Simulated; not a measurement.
# Ba2F2Os2As2, PBE +U: a self-consistent calculation at fixed positions

Program: an electronic-structure code (development build), plane waves with its own PAW datasets. The cell is a known structure type with other elements put in, at an estimated volume. It was generated, and needn't be a real material.

## Input

Lengths are in Å, energies in eV and positions fractional. Keys for the starting density, mixing and convergence are left out.

```yaml
crystal:
  lattice:
    - [4.26481, 0.0, 0.0]
    - [0.0, 4.26481, 0.0]
    - [0.0, 0.0, 9.396555]
  atoms:
    - { symbol: Ba, position: [0.75, 0.75, 0.35079] }
    - { symbol: Ba, position: [0.25, 0.25, 0.64921] }
    - { symbol: F, position: [0.25, 0.75, 0.5] }
    - { symbol: F, position: [0.75, 0.25, 0.5] }
    - { symbol: Os, position: [0.25, 0.75, 0.0], spin: 2, spin_axis: [0.0, 0.0, 1.0] }
    - { symbol: Os, position: [0.75, 0.25, 0.0], spin: -2, spin_axis: [0.0, 0.0, 1.0] }
    - { symbol: As, position: [0.25, 0.25, 0.16604] }
    - { symbol: As, position: [0.75, 0.75, 0.83396] }
kpoints:
  mp_grid: { grid: [4, 4, 2], shift: [0.5, 0.5, 0.0] }
magnetization:
  noncollinear: true
  spin_orbit: false
scf:
  occupations: { method: fermi_dirac, width: 0.0327 }
hamiltonian:
  pseudopotentials: { kind: paw }
  xc: pbe
  hubbard:
    projectors: all-electron-ortho-atomic
    sites: [{ species: Os, l: d, u_eff: 1.99 }]
basis:
  ecutwfc: 420
```

## Result

- Free energy: -46000.0087 eV per cell, -5750.0011 eV per atom (its zero depends on the PAW datasets)
- Energy extrapolated to zero smearing: -46000.0047 eV per cell
- Valence electrons: 96
- k-points at the start of the run: 32 (the crystal's symmetry wasn't imposed)
- Spin: spinor wavefunctions
- Total spin moment of the cell: about (0.0, 0.0, 1.0) μB

Electrons near each atom are the smooth valence density's integral over a sphere (radii in Å: Ba 1.40, F 0.96, Os 1.40, As 1.40). The spheres may overlap, only waves up to 11 Å⁻¹ are summed, and the values aren't ionic charges. The spin moments are the program's own, under a smooth weight round each atom that overlaps its neighbours', so an atom can show some of a neighbour's spin and they needn't add up to the total.

| Atom | Electrons | Spin moment (x, y, z), μB |
|---|---|---|
| Ba 1 | 7.41 | 0.00, 0.00, 0.00 |
| Ba 2 | 7.41 | 0.00, 0.00, 0.00 |
| F 3 | 6.74 | 0.00, 0.00, 0.00 |
| F 4 | 6.74 | 0.00, 0.00, 0.00 |
| Os 5 | 14.63 | 0.00, 0.00, 0.40 |
| Os 6 | 14.63 | 0.00, 0.00, 0.40 |
| As 7 | 14.14 | 0.00, 0.00, -0.02 |
| As 8 | 14.14 | 0.00, 0.00, -0.02 |

Eigenvalues of the Hubbard occupation matrices (spin and orbital together):

- Os 5 5d: 0.63 0.63 0.63 0.66 0.67 0.77 0.77 0.81 0.82 0.84
- Os 6 5d: 0.62 0.62 0.63 0.66 0.67 0.77 0.77 0.81 0.82 0.85

Long-wave Fourier components of the smooth valence density, as its integral over the cell times exp(-iG·r), in electrons:

| h k l | d, Å | Re | Im |
|---|---|---|---|
| 0 0 1 | 9.397 | 20.5 | 0.00 |
| 0 0 2 | 4.698 | 21.8 | 0.00 |
| 0 1 1 | 3.884 | -11.9 | 0.00 |
| 0 1 -1 | 3.884 | 11.9 | 0.00 |
| 1 0 1 | 3.884 | -11.9 | 0.00 |
| 1 0 -1 | 3.884 | 11.9 | 0.00 |
| 0 1 2 | 3.158 | -25.1 | 0.00 |
| 0 1 -2 | 3.158 | 25.1 | 0.00 |
| 1 0 2 | 3.158 | -25.1 | 0.00 |
| 1 0 -2 | 3.158 | 25.1 | 0.00 |
| 0 0 3 | 3.132 | -6.13 | 0.00 |
| 1 1 0 | 3.016 | 2.17 | 0.00 |
| 1 -1 0 | 3.016 | -2.17 | 0.00 |
| 1 1 1 | 2.871 | 0.52 | 0.00 |

This state isn't known to be the ground state.
